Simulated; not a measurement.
# BaNi2Mn2O8, r2SCAN: a self-consistent calculation at fixed positions

Program: an electronic-structure code (development build), plane waves with its own PAW datasets. The cell is a known structure type with other elements put in, at an estimated volume. It was generated, and needn't be a real material.

## Input

Lengths are in Å, energies in eV and positions fractional. Keys for the starting density, mixing and convergence are left out.

```yaml
crystal:
  lattice:
    - [2.5110807, 4.34931638, 0.0]
    - [-2.5110807, 4.34931638, 0.0]
    - [0.0, -2.89954392, 7.42066584]
  atoms:
    - { symbol: Ba, position: [0.0, 0.0, 0.0] }
    - { symbol: Ni, position: [0.42458, 0.42458, 0.27374] }
    - { symbol: Ni, position: [0.57542, 0.57542, 0.72626] }
    - { symbol: Mn, position: [0.16972, 0.16972, 0.50916] }
    - { symbol: Mn, position: [0.83028, 0.83028, 0.49084] }
    - { symbol: O, position: [0.3507, 0.3507, 0.0521] }
    - { symbol: O, position: [0.6493, 0.6493, 0.9479] }
    - { symbol: O, position: [0.8775, 0.5655, 0.6585] }
    - { symbol: O, position: [0.2155, 0.8775, 0.6585] }
    - { symbol: O, position: [0.5655, 0.2155, 0.6585] }
    - { symbol: O, position: [0.1225, 0.4345, 0.3415] }
    - { symbol: O, position: [0.7845, 0.1225, 0.3415] }
    - { symbol: O, position: [0.4345, 0.7845, 0.3415] }
kpoints:
  mp_grid: { grid: [4, 4, 3], shift: [0.0, 0.0, 0.0] }
magnetization:
  spin_polarized: false
scf:
  occupations: { method: fermi_dirac }
  lower_state_search: "off"
hamiltonian:
  pseudopotentials: { kind: paw }
  xc: r2scan
basis:
  ecutwfc: 500
```

## Result

- Free energy: -30005.9420 eV per cell, -2308.1494 eV per atom (its zero depends on the PAW datasets)
- Energy extrapolated to zero smearing: -30005.6855 eV per cell
- Valence electrons: 124
- k-points at the start of the run: 26
- Spin: not polarised

Electrons near each atom are the smooth valence density's integral over a sphere (radii in Å: Ba 1.40, Ni 1.38, Mn 1.40, O 0.95). The spheres may overlap, only waves up to 11 Å⁻¹ are summed, and the values aren't ionic charges.

| Atom | Electrons |
|---|---|
| Ba 1 | 7.31 |
| Ni 2 | 19.82 |
| Ni 3 | 19.82 |
| Mn 4 | 14.73 |
| Mn 5 | 14.73 |
| O 6 | 5.65 |
| O 7 | 5.65 |
| O 8 | 5.69 |
| O 9 | 5.69 |
| O 10 | 5.69 |
| O 11 | 5.69 |
| O 12 | 5.69 |
| O 13 | 5.69 |

Long-wave Fourier components of the smooth valence density, as its integral over the cell times exp(-iG·r), in electrons:

| h k l | d, Å | Re | Im |
|---|---|---|---|
| 0 0 1 | 7.421 | -32.4 | 0.00 |
| 0 1 0 | 4.269 | -15.9 | 0.00 |
| 1 0 0 | 4.269 | -15.9 | 0.00 |
| 1 1 -1 | 4.269 | -15.9 | 0.00 |
| 0 1 -1 | 4.051 | 7.85 | 0.00 |
| 1 0 -1 | 4.051 | 7.85 | 0.00 |
| 1 1 0 | 4.051 | 7.85 | 0.00 |
| 0 0 2 | 3.710 | -4.62 | 0.00 |
| 0 1 1 | 3.427 | -23.2 | 0.00 |
| 1 0 1 | 3.427 | -23.2 | 0.00 |
| 1 1 -2 | 3.427 | -23.2 | 0.00 |
| 0 1 -2 | 3.111 | 34.4 | 0.00 |
| 1 0 -2 | 3.111 | 34.4 | 0.00 |
| 1 1 1 | 3.111 | 34.4 | 0.00 |

This state isn't known to be the ground state.
